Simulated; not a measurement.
# TiS2Li, B3LYP: a self-consistent calculation at fixed positions

Program: an electronic-structure code (development build), plane waves with its own PAW datasets. The cell matches entry 1508368 of the Crystallography Open Database, at 1.043 times its volume per atom.

## Input

Lengths are in Å, energies in eV and positions fractional. Keys for the starting density, mixing and convergence are left out.

```yaml
crystal:
  lattice:
    - [3.45621345, 0.0, 0.0]
    - [-1.72810673, 2.99317071, 0.0]
    - [0.0, 0.0, 5.77969273]
  atoms:
    - { symbol: Ti, position: [0.0, 0.0, 0.0], spin: 1.0 }
    - { symbol: S, position: [0.3333, 0.6667, 0.25] }
    - { symbol: S, position: [0.6667, 0.3333, 0.75] }
    - { symbol: Li, position: [0.0, 0.0, 0.5] }
kpoints:
  mp_grid: { grid: [6, 6, 3], shift: [0, 0, 0] }
magnetization:
  spin_polarized: true
scf:
  occupations: { method: fermi_dirac }
hamiltonian:
  pseudopotentials: { kind: paw }
  xc: b3lyp
basis:
  ecutwfc: 420
```

## Result

- Free energy: -4530.0586 eV per cell, -1132.5146 eV per atom (its zero depends on the PAW datasets)
- Energy extrapolated to zero smearing: -4530.0584 eV per cell
- Valence electrons: 27
- k-points at the start of the run: 34
- Spin: collinear
- Total spin moment of the cell: about 1.0 μB

Electrons near each atom are the smooth valence density's integral over a sphere (radii in Å: Ti 1.40, S 1.32, Li 1.40). The spheres may overlap, only waves up to 11 Å⁻¹ are summed, and the values aren't ionic charges. The spin moments are the program's own, from other spheres that don't overlap.

| Atom | Electrons | Spin moment, μB |
|---|---|---|
| Ti 1 | 11.02 | 0.76 |
| S 2 | 5.57 | 0.01 |
| S 3 | 5.57 | 0.01 |
| Li 4 | 3.09 | 0.00 |

Long-wave Fourier components of the smooth valence density, as its integral over the cell times exp(-iG·r), in electrons:

| h k l | d, Å | Re | Im |
|---|---|---|---|
| 0 0 1 | 5.780 | 7.64 | 0.00 |
| 0 1 0 | 2.993 | 6.46 | 0.00 |
| 1 0 0 | 2.993 | 6.46 | 0.00 |
| 1 -1 0 | 2.993 | 6.45 | 0.00 |
| 0 0 2 | 2.890 | 3.70 | 0.00 |
| 0 1 1 | 2.658 | 8.52 | 0.00 |
| 0 1 -1 | 2.658 | 1.10 | 0.00 |
| 1 0 1 | 2.658 | 1.10 | 0.00 |
| 1 0 -1 | 2.658 | 8.52 | 0.00 |
| 1 -1 1 | 2.658 | 8.52 | 0.00 |
| 1 -1 -1 | 2.658 | 1.10 | 0.00 |
| 0 1 2 | 2.079 | 7.56 | 0.00 |
| 0 1 -2 | 2.079 | 7.41 | 0.00 |
| 1 0 2 | 2.079 | 7.41 | 0.00 |

This state isn't known to be the ground state. A hybrid can settle in a wrong state on a partly filled d or f shell, so these values are doubtful.
